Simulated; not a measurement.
# CdOs2I2, PBE: a self-consistent calculation at fixed positions

Program: an electronic-structure code (development build), plane waves with its own PAW datasets. The cell is a known structure type with other elements put in, then strained and with its atoms displaced. It was generated, and needn't be a real material.

## Input

Lengths are in Å, energies in eV and positions fractional. Keys for the starting density, mixing and convergence are left out.

```yaml
crystal:
  lattice:
    - [4.800026, 4.96985, 0.039648]
    - [4.758442, -4.928823, -0.05587]
    - [0.007854, -0.045626, -4.607245]
  atoms:
    - { symbol: Cd, position: [0.023307, 0.945904, 0.995315] }
    - { symbol: Os, position: [0.257227, 0.725539, 0.009435] }
    - { symbol: Os, position: [0.785833, 0.258942, 0.065864] }
    - { symbol: I, position: [0.244116, 0.227056, 0.483765] }
    - { symbol: I, position: [0.786359, 0.747012, 0.488513] }
kpoints:
  mp_grid: { grid: [3, 3, 4], shift: [0.5, 0.0, 0.0] }
magnetization:
  spin_polarized: false
scf:
  occupations: { method: fermi_dirac }
  lower_state_search: "off"
hamiltonian:
  pseudopotentials: { kind: paw }
  xc: pbe
basis:
  ecutwfc: 420
```

## Result

- Free energy: -46032.8682 eV per cell, -9206.5736 eV per atom (its zero depends on the PAW datasets)
- Energy extrapolated to zero smearing: -46032.4516 eV per cell
- Valence electrons: 86
- k-points at the start of the run: 19
- Spin: not polarised

Electrons near each atom are the smooth valence density's integral over a sphere (radii in Å: Cd 1.40, Os 1.40, I 1.40). The spheres may overlap, only waves up to 11 Å⁻¹ are summed, and the values aren't ionic charges.

| Atom | Electrons |
|---|---|
| Cd 1 | 19.05 |
| Os 2 | 14.44 |
| Os 3 | 14.14 |
| I 4 | 14.92 |
| I 5 | 14.95 |

Long-wave Fourier components of the smooth valence density, as its integral over the cell times exp(-iG·r), in electrons:

| h k l | d, Å | Re | Im |
|---|---|---|---|
| 1 0 0 | 6.905 | 24.7 | -3.44 |
| 0 1 0 | 6.846 | 16.2 | 6.12 |
| 1 -1 0 | 4.949 | 16.9 | -8.11 |
| 1 1 0 | 4.779 | 14.4 | 1.49 |
| 0 0 1 | 4.607 | 13.5 | -7.49 |
| 1 0 -1 | 3.852 | 10.6 | -2.44 |
| 0 1 1 | 3.851 | 6.60 | 6.42 |
| 1 0 1 | 3.812 | 17.3 | -3.93 |
| 0 1 -1 | 3.794 | 15.1 | 5.18 |
| 2 0 0 | 3.452 | -26.7 | 5.22 |
| 0 2 0 | 3.423 | -30.3 | 3.64 |
| 1 -1 -1 | 3.405 | -28.6 | -2.41 |
| 1 -1 1 | 3.339 | -26.9 | 3.60 |
| 1 1 1 | 3.322 | 52.8 | -1.14 |

This state isn't known to be the ground state.
